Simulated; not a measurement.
# Re2B2Si2, LDA: a self-consistent calculation at fixed positions

Program: an electronic-structure code (development build), plane waves with its own PAW datasets. The cell is a known structure type with other elements put in, at an estimated volume. It was generated, and needn't be a real material.

## Input

Lengths are in Å, energies in eV and positions fractional. Keys for the starting density, mixing and convergence are left out.

```yaml
crystal:
  lattice:
    - [2.963403, 0.0, 0.0]
    - [0.0, 2.963403, 0.0]
    - [0.0, 0.0, 7.472058]
  atoms:
    - { symbol: Re, position: [0.75, 0.75, 0.73063] }
    - { symbol: Re, position: [0.25, 0.25, 0.26937] }
    - { symbol: B, position: [0.25, 0.25, 0.9146] }
    - { symbol: B, position: [0.75, 0.75, 0.0854] }
    - { symbol: Si, position: [0.75, 0.75, 0.4152] }
    - { symbol: Si, position: [0.25, 0.25, 0.5848] }
kpoints:
  mp_grid: { grid: [6, 6, 3], shift: [0.5, 0.5, 0.5] }
magnetization:
  spin_polarized: false
scf:
  occupations: { method: fermi_dirac, width: 0.0103 }
  lower_state_search: "off"
hamiltonian:
  pseudopotentials: { kind: paw }
  xc: lda
basis:
  ecutwfc: 420
```

## Result

- Free energy: -22730.2423 eV per cell, -3788.3737 eV per atom (its zero depends on the PAW datasets)
- Energy extrapolated to zero smearing: -22730.2423 eV per cell
- Valence electrons: 44
- k-points at the start of the run: 12
- Spin: not polarised

Electrons near each atom are the smooth valence density's integral over a sphere (radii in Å: Re 1.40, B 1.15, Si 1.40). The spheres may overlap, only waves up to 11 Å⁻¹ are summed, and the values aren't ionic charges.

| Atom | Electrons |
|---|---|
| Re 1 | 14.38 |
| Re 2 | 14.38 |
| B 3 | 2.46 |
| B 4 | 2.46 |
| Si 5 | 4.96 |
| Si 6 | 4.96 |

Long-wave Fourier components of the smooth valence density, as its integral over the cell times exp(-iG·r), in electrons:

| h k l | d, Å | Re | Im |
|---|---|---|---|
| 0 0 1 | 7.472 | -4.45 | 0.00 |
| 0 0 2 | 3.736 | -16.1 | 0.00 |
| 0 1 1 | 2.755 | -12.9 | 0.00 |
| 0 1 -1 | 2.755 | 12.9 | 0.00 |
| 1 0 1 | 2.755 | -12.9 | 0.00 |
| 1 0 -1 | 2.755 | 12.9 | 0.00 |
| 0 0 3 | 2.491 | 4.86 | 0.00 |
| 0 1 2 | 2.322 | 3.53 | 0.00 |
| 0 1 -2 | 2.322 | -3.53 | 0.00 |
| 1 0 2 | 2.322 | 3.53 | 0.00 |
| 1 0 -2 | 2.322 | -3.53 | 0.00 |
| 1 1 0 | 2.095 | -11.2 | 0.00 |
| 1 -1 0 | 2.095 | 11.2 | 0.00 |
| 1 1 1 | 2.018 | 0.62 | 0.00 |

This state isn't known to be the ground state.
